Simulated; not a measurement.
# Li3Sb, PBE0: a self-consistent calculation at fixed positions

Program: an electronic-structure code (development build), plane waves with its own PAW datasets. The cell is strained, with displaced atoms. It was generated, and needn't be a real material.

## Input

Lengths are in Å, energies in eV and positions fractional. Keys for the starting density, mixing and convergence are left out.

```yaml
crystal:
  lattice:
    - [0.101423, 3.343846, 3.406342]
    - [3.154467, 0.175843, 3.331922]
    - [3.390273, 3.505231, -0.059963]
  atoms:
    - { symbol: Li, position: [0.513385, 0.449231, 0.481468] }
    - { symbol: Li, position: [0.235831, 0.252286, 0.250083] }
    - { symbol: Li, position: [0.723502, 0.776388, 0.711707] }
    - { symbol: Sb, position: [0.007369, 0.962821, 0.02524] }
kpoints:
  mp_grid: { grid: [3, 3, 3], shift: [0, 0, 0] }
magnetization:
  spin_polarized: false
scf:
  occupations: { method: gaussian, width: 0.0761 }
hamiltonian:
  pseudopotentials: { kind: paw }
  xc: pbe0
basis:
  ecutwfc: 420
```

## Result

The hybrid ran on the mesh above. Its free energy and density were then corrected to a 5×5×5 mesh, by adding the change that a PBE run showed between the two meshes.

- Free energy: -7104.8299 eV per cell, -1776.2075 eV per atom (its zero depends on the PAW datasets)
- Valence electrons: 24
- k-points at the start of the run: 14
- Spin: not polarised

Electrons near each atom are the smooth valence density's integral over a sphere (radii in Å: Li 1.40, Sb 1.40). The spheres may overlap, only waves up to 11 Å⁻¹ are summed, and the values aren't ionic charges.

| Atom | Electrons |
|---|---|
| Li 1 | 2.48 |
| Li 2 | 2.75 |
| Li 3 | 2.71 |
| Sb 4 | 13.22 |

Long-wave Fourier components of the smooth valence density, as its integral over the cell times exp(-iG·r), in electrons:

| h k l | d, Å | Re | Im |
|---|---|---|---|
| 0 0 1 | 4.008 | 8.32 | -2.08 |
| 1 1 1 | 3.912 | 9.27 | -0.37 |
| 1 0 0 | 3.747 | 8.36 | -0.34 |
| 0 1 0 | 3.636 | 8.44 | 1.73 |
| 1 1 0 | 3.397 | 7.60 | 2.15 |
| 1 0 1 | 3.323 | 7.63 | -2.86 |
| 0 1 1 | 3.207 | 7.22 | 1.40 |
| 1 1 2 | 2.436 | 11.7 | 0.70 |
| 2 1 1 | 2.384 | 11.7 | 1.22 |
| 1 0 -1 | 2.381 | 11.8 | 0.48 |
| 0 1 -1 | 2.367 | 11.1 | 2.33 |
| 1 2 1 | 2.286 | 10.9 | 2.95 |
| 1 -1 0 | 2.198 | 10.6 | -1.72 |
| 1 1 -1 | 2.074 | 4.60 | 1.83 |

This state isn't known to be the ground state.
